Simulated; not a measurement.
# NiAl, a composed functional: a self-consistent calculation at fixed positions

Program: an electronic-structure code (development build), plane waves with its own PAW datasets. The cell is a known structure type with other elements put in, then strained and with its atoms displaced. It was generated, and needn't be a real material.

## Input

Lengths are in Å, energies in eV and positions fractional. Keys for the starting density, mixing and convergence are left out.

```yaml
crystal:
  lattice:
    - [2.944221, 0.037421, 0.014632]
    - [0.037421, 2.913346, 0.045478]
    - [0.014632, 0.045478, 2.906863]
  atoms:
    - { symbol: Ni, position: [0.521889, 0.542573, 0.507891] }
    - { symbol: Al, position: [0.028167, 0.938568, 0.030555] }
kpoints:
  mp_grid: { grid: [4, 4, 4], shift: [0, 0, 0] }
magnetization:
  spin_polarized: false
scf:
  occupations: { method: cold, width: 0.2479 }
hamiltonian:
  pseudopotentials: { kind: paw }
  xc:
    exchange: pbe
    correlation: pbe
    exx: { coeff: 0.482, omega: 0.321 }
basis:
  ecutwfc: 420
```

## Result

The hybrid ran on the mesh above. Its free energy and density were then corrected to a 6×6×6 mesh, by adding the change that a PBE run showed between the two meshes.

- Free energy: -6375.4390 eV per cell, -3187.7195 eV per atom (its zero depends on the PAW datasets)
- Valence electrons: 21
- k-points at the start of the run: 36
- Spin: not polarised

Electrons near each atom are the smooth valence density's integral over a sphere (radii in Å: Ni 1.38, Al 1.40). The spheres may overlap, only waves up to 11 Å⁻¹ are summed, and the values aren't ionic charges.

| Atom | Electrons |
|---|---|
| Ni 1 | 18.03 |
| Al 2 | 2.44 |

Long-wave Fourier components of the smooth valence density, as its integral over the cell times exp(-iG·r), in electrons:

| h k l | d, Å | Re | Im |
|---|---|---|---|
| 1 0 0 | 2.943 | -13.1 | 1.78 |
| 0 1 0 | 2.912 | -12.7 | 3.84 |
| 0 0 1 | 2.906 | -13.1 | 0.57 |
| 1 1 0 | 2.097 | 9.95 | -4.34 |
| 0 1 1 | 2.089 | 10.3 | -3.43 |
| 1 0 1 | 2.078 | 10.6 | -1.98 |
| 1 0 -1 | 2.058 | 10.6 | -0.95 |
| 1 -1 0 | 2.044 | 10.5 | 1.46 |
| 0 1 -1 | 2.026 | 10.3 | -2.38 |
| 1 1 1 | 1.724 | -8.43 | 4.05 |
| 1 -1 -1 | 1.684 | -9.00 | -1.55 |
| 1 1 -1 | 1.677 | -8.54 | 3.06 |
| 1 -1 1 | 1.660 | -8.94 | -0.61 |
| 2 0 0 | 1.472 | 7.31 | -2.05 |

This state isn't known to be the ground state.
